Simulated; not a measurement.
# LaCo2B2, r2SCAN: a self-consistent calculation at fixed positions

Program: an electronic-structure code (development build), plane waves with its own PAW datasets. The cell matches entry 1510997 of the Crystallography Open Database, at 1.035 times its volume per atom.

## Input

Lengths are in Å, energies in eV and positions fractional. Keys for the starting density, mixing and convergence are left out.

```yaml
crystal:
  lattice:
    - [0.0, 3.659891, 0.0]
    - [3.659891, 0.0, 0.0]
    - [1.829945, 1.829945, -5.169826]
  atoms:
    - { symbol: La, position: [0.0, 0.0, 0.0] }
    - { symbol: Co, position: [0.75, 0.25, 0.5] }
    - { symbol: Co, position: [0.25, 0.75, 0.5] }
    - { symbol: B, position: [0.375, 0.375, 0.25] }
    - { symbol: B, position: [0.625, 0.625, 0.75] }
kpoints:
  mp_grid: { grid: [5, 5, 4], shift: [0.0, 0.0, 0.5] }
magnetization:
  spin_polarized: false
scf:
  occupations: { method: gaussian, width: 0.0548 }
  lower_state_search: "off"
hamiltonian:
  pseudopotentials: { kind: paw }
  xc: r2scan
basis:
  ecutwfc: 500
```

## Result

- Free energy: -16841.0893 eV per cell, -3368.2179 eV per atom (its zero depends on the PAW datasets)
- Energy extrapolated to zero smearing: -16841.0870 eV per cell
- Valence electrons: 51
- k-points at the start of the run: 30
- Spin: not polarised

Electrons near each atom are the smooth valence density's integral over a sphere (radii in Å: La 1.40, Co 1.39, B 1.15). The spheres may overlap, only waves up to 11 Å⁻¹ are summed, and the values aren't ionic charges.

| Atom | Electrons |
|---|---|
| La 1 | 8.32 |
| Co 2 | 16.89 |
| Co 3 | 16.89 |
| B 4 | 2.60 |
| B 5 | 2.60 |

Long-wave Fourier components of the smooth valence density, as its integral over the cell times exp(-iG·r), in electrons:

| h k l | d, Å | Re | Im |
|---|---|---|---|
| 0 0 1 | 5.170 | -23.0 | 0.00 |
| 0 1 1 | 3.450 | 2.62 | 0.00 |
| 0 1 0 | 3.450 | 2.62 | 0.00 |
| 1 0 0 | 3.450 | 2.62 | 0.00 |
| 1 0 1 | 3.450 | 2.62 | 0.00 |
| 1 1 1 | 2.588 | -18.1 | 0.00 |
| 1 -1 0 | 2.588 | -18.1 | 0.00 |
| 0 0 2 | 2.585 | 23.9 | 0.00 |
| 0 1 2 | 2.509 | 4.11 | 0.00 |
| 1 0 2 | 2.509 | 4.11 | 0.00 |
| 1 0 -1 | 2.509 | 4.11 | 0.00 |
| 0 1 -1 | 2.509 | 4.11 | 0.00 |
| 1 1 2 | 2.314 | 23.7 | 0.00 |
| 1 1 0 | 2.314 | 23.7 | 0.00 |

This state isn't known to be the ground state.
